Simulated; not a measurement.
# K2Pd2Si2S8, PBE: a self-consistent calculation at fixed positions

Program: an electronic-structure code (development build), plane waves with its own PAW datasets. The cell is a known structure type with other elements put in, then strained and with its atoms displaced. It was generated, and needn't be a real material.

## Input

Lengths are in Å, energies in eV and positions fractional. Keys for the starting density, mixing and convergence are left out.

```yaml
crystal:
  lattice:
    - [6.180997, 0.029208, 0.004669]
    - [0.030323, 6.496243, 0.018921]
    - [-2.598197, 0.011204, 8.004811]
  atoms:
    - { symbol: K, position: [0.244575, 0.16935, 0.059694] }
    - { symbol: K, position: [0.742546, 0.68625, 0.954947] }
    - { symbol: Pd, position: [0.225173, 0.169217, 0.522538] }
    - { symbol: Pd, position: [0.761748, 0.720129, 0.43843] }
    - { symbol: Si, position: [0.194276, 0.682422, 0.317384] }
    - { symbol: Si, position: [0.773221, 0.20972, 0.676993] }
    - { symbol: S, position: [0.017621, 0.436679, 0.312529] }
    - { symbol: S, position: [0.990615, 0.920958, 0.708491] }
    - { symbol: S, position: [0.976698, 0.937121, 0.305345] }
    - { symbol: S, position: [0.028995, 0.433716, 0.708825] }
    - { symbol: S, position: [0.561714, 0.192825, 0.821036] }
    - { symbol: S, position: [0.366612, 0.739542, 0.167221] }
    - { symbol: S, position: [0.462393, 0.772979, 0.587348] }
    - { symbol: S, position: [0.556404, 0.268913, 0.428252] }
kpoints:
  mp_grid: { grid: [3, 3, 3], shift: [0.0, 0.0, 0.0] }
magnetization:
  spin_polarized: false
scf:
  occupations: { method: fermi_dirac }
  lower_state_search: "off"
hamiltonian:
  pseudopotentials: { kind: paw }
  xc: pbe
basis:
  ecutwfc: 420
```

## Result

- Free energy: -25514.7822 eV per cell, -1822.4844 eV per atom (its zero depends on the PAW datasets)
- Energy extrapolated to zero smearing: -25514.6180 eV per cell
- Valence electrons: 110
- k-points at the start of the run: 14
- Spin: not polarised

Electrons near each atom are the smooth valence density's integral over a sphere (radii in Å: K 1.40, Pd 1.40, Si 1.40, S 1.32). The spheres may overlap, only waves up to 11 Å⁻¹ are summed, and the values aren't ionic charges.

| Atom | Electrons |
|---|---|
| K 1 | 7.84 |
| K 2 | 7.83 |
| Pd 3 | 17.05 |
| Pd 4 | 17.01 |
| Si 5 | 4.58 |
| Si 6 | 4.13 |
| S 7 | 5.53 |
| S 8 | 5.21 |
| S 9 | 5.44 |
| S 10 | 5.30 |
| S 11 | 5.40 |
| S 12 | 5.54 |
| S 13 | 5.13 |
| S 14 | 5.31 |

Long-wave Fourier components of the smooth valence density, as its integral over the cell times exp(-iG·r), in electrons:

| h k l | d, Å | Re | Im |
|---|---|---|---|
| 0 0 1 | 8.007 | -30.8 | -3.66 |
| 0 1 0 | 6.496 | 6.47 | 2.62 |
| 1 0 0 | 5.880 | 7.04 | -1.40 |
| 1 0 -1 | 5.640 | -1.43 | 1.58 |
| 0 1 1 | 5.059 | 7.57 | 4.12 |
| 0 1 -1 | 5.030 | -14.2 | -2.96 |
| 1 1 0 | 4.383 | -28.9 | -11.6 |
| 1 -1 0 | 4.336 | 27.8 | -11.6 |
| 1 1 -1 | 4.272 | 13.3 | 2.64 |
| 1 -1 -1 | 4.246 | -13.9 | 6.93 |
| 1 0 1 | 4.167 | -7.25 | -2.07 |
| 0 0 2 | 4.003 | 18.1 | 5.50 |
| 1 0 -2 | 3.918 | 13.7 | -2.56 |
| 1 1 1 | 3.524 | 10.5 | 5.05 |

This state isn't known to be the ground state.
